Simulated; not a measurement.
# Si2LuRh2, a composed functional: a self-consistent calculation at fixed positions

Program: an electronic-structure code (development build), plane waves with its own PAW datasets. The cell is strained, with displaced atoms. It was generated, and needn't be a real material.

## Input

Lengths are in Å, energies in eV and positions fractional. Keys for the starting density, mixing and convergence are left out.

```yaml
crystal:
  lattice:
    - [0.025847, 4.095274, 0.022813]
    - [3.860616, 0.025847, 0.064159]
    - [1.864495, 2.032564, -4.908268]
  atoms:
    - { symbol: Si, position: [0.446098, 0.376934, 0.244668] }
    - { symbol: Si, position: [0.690438, 0.595177, 0.721601] }
    - { symbol: Lu, position: [0.019121, 0.019372, 0.971874] }
    - { symbol: Rh, position: [0.754442, 0.24501, 0.47146] }
    - { symbol: Rh, position: [0.256861, 0.733977, 0.503366] }
kpoints:
  mp_grid: { grid: [3, 3, 2], shift: [0, 0, 0] }
magnetization:
  spin_polarized: false
scf:
  occupations: { method: fermi_dirac, width: 0.0288 }
hamiltonian:
  pseudopotentials: { kind: paw }
  xc: { preset: r2scan0, exx: 0.098 }
basis:
  ecutwfc: 500
```

## Result

The hybrid ran on the mesh above. Its free energy and density were then corrected to a 5×5×4 mesh, by adding the change that an r2SCAN run showed between the two meshes.

- Free energy: -28853.7892 eV per cell, -5770.7578 eV per atom (its zero depends on the PAW datasets)
- Valence electrons: 67
- k-points at the start of the run: 10
- Spin: not polarised

Electrons near each atom are the smooth valence density's integral over a sphere (radii in Å: Si 1.40, Lu 1.40, Rh 1.40). The spheres may overlap, only waves up to 11 Å⁻¹ are summed, and the values aren't ionic charges.

| Atom | Electrons |
|---|---|
| Si 1 | 4.37 |
| Si 2 | 4.26 |
| Lu 3 | 22.84 |
| Rh 4 | 16.95 |
| Rh 5 | 16.85 |

Long-wave Fourier components of the smooth valence density, as its integral over the cell times exp(-iG·r), in electrons:

| h k l | d, Å | Re | Im |
|---|---|---|---|
| 0 0 1 | 4.949 | -7.67 | 1.47 |
| 1 0 0 | 3.799 | 16.6 | -1.19 |
| 1 0 1 | 3.769 | 19.8 | 1.97 |
| 0 1 0 | 3.635 | 15.3 | -2.62 |
| 0 1 1 | 3.557 | 15.3 | 0.42 |
| 1 1 1 | 2.826 | -2.08 | -3.80 |
| 1 -1 0 | 2.791 | -2.25 | 1.15 |
| 1 0 -1 | 2.583 | 14.0 | -4.88 |
| 1 0 2 | 2.556 | 12.2 | 2.87 |
| 0 1 -1 | 2.549 | 18.1 | -4.58 |
| 1 1 0 | 2.488 | 32.7 | -3.08 |
| 0 0 2 | 2.475 | 30.2 | 7.73 |
| 0 1 2 | 2.469 | 18.3 | 4.35 |
| 1 -1 1 | 2.448 | 32.0 | 2.32 |

This state isn't known to be the ground state.
